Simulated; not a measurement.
# Ni2Ga4Nd2, a composed functional: a self-consistent calculation at fixed positions

Program: an electronic-structure code (development build), plane waves with its own PAW datasets. The cell is strained, with displaced atoms. It was generated, and needn't be a real material.

## Input

Lengths are in Å, energies in eV and positions fractional. Keys for the starting density, mixing and convergence are left out.

```yaml
crystal:
  lattice:
    - [4.127682, -0.019508, 0.019205]
    - [2.10471, -8.732615, -0.025054]
    - [-0.018935, -0.01631, -4.093234]
  atoms:
    - { symbol: Ni, position: [0.408828, 0.180253, 0.470361] }
    - { symbol: Ni, position: [0.567686, 0.833684, 0.502168] }
    - { symbol: Ga, position: [0.006501, 0.99331, 0.511128] }
    - { symbol: Nd, position: [0.137708, 0.73482, 0.986489] }
    - { symbol: Nd, position: [0.83477, 0.282914, 0.019434] }
    - { symbol: Ga, position: [0.270366, 0.439821, 0.51277] }
    - { symbol: Ga, position: [0.706195, 0.601122, 0.481693] }
    - { symbol: Ga, position: [0.515529, 0.992495, 0.001571] }
kpoints:
  mp_grid: { grid: [5, 2, 5], shift: [0.5, 0.5, 0.5] }
magnetization:
  spin_polarized: false
scf:
  occupations: { method: fermi_dirac }
  lower_state_search: "off"
hamiltonian:
  pseudopotentials: { kind: paw }
  xc: { exchange: pbe, correlation: lda }
basis:
  ecutwfc: 420
```

## Result

- Free energy: -41809.3832 eV per cell, -5226.1729 eV per atom (its zero depends on the PAW datasets)
- Energy extrapolated to zero smearing: -41808.8123 eV per cell
- Valence electrons: 116
- k-points at the start of the run: 25
- Spin: not polarised

Electrons near each atom are the smooth valence density's integral over a sphere (radii in Å: Ni 1.38, Ga 1.40, Nd 1.40). The spheres may overlap, only waves up to 11 Å⁻¹ are summed, and the values aren't ionic charges.

| Atom | Electrons |
|---|---|
| Ni 1 | 17.79 |
| Ni 2 | 18.16 |
| Ga 3 | 12.23 |
| Nd 4 | 11.71 |
| Nd 5 | 11.59 |
| Ga 6 | 12.31 |
| Ga 7 | 12.59 |
| Ga 8 | 12.22 |

Long-wave Fourier components of the smooth valence density, as its integral over the cell times exp(-iG·r), in electrons:

| h k l | d, Å | Re | Im |
|---|---|---|---|
| 0 1 0 | 8.722 | 15.5 | 3.39 |
| 0 2 0 | 4.361 | -3.38 | 2.61 |
| 0 0 1 | 4.093 | -33.6 | -2.72 |
| 1 1 0 | 4.025 | -19.0 | 0.54 |
| 1 0 0 | 4.008 | -20.7 | -0.83 |
| 0 1 1 | 3.717 | -2.06 | -1.79 |
| 0 1 -1 | 3.694 | 4.78 | -1.50 |
| 1 2 0 | 3.381 | 5.10 | -1.88 |
| 1 -1 0 | 3.351 | -0.22 | 1.31 |
| 0 2 1 | 2.997 | -9.44 | 4.84 |
| 0 2 -1 | 2.973 | -2.82 | -0.17 |
| 0 3 0 | 2.908 | -4.29 | 5.33 |
| 1 1 -1 | 2.880 | 19.5 | -1.46 |
| 1 0 -1 | 2.879 | 14.8 | 0.95 |

This state isn't known to be the ground state.
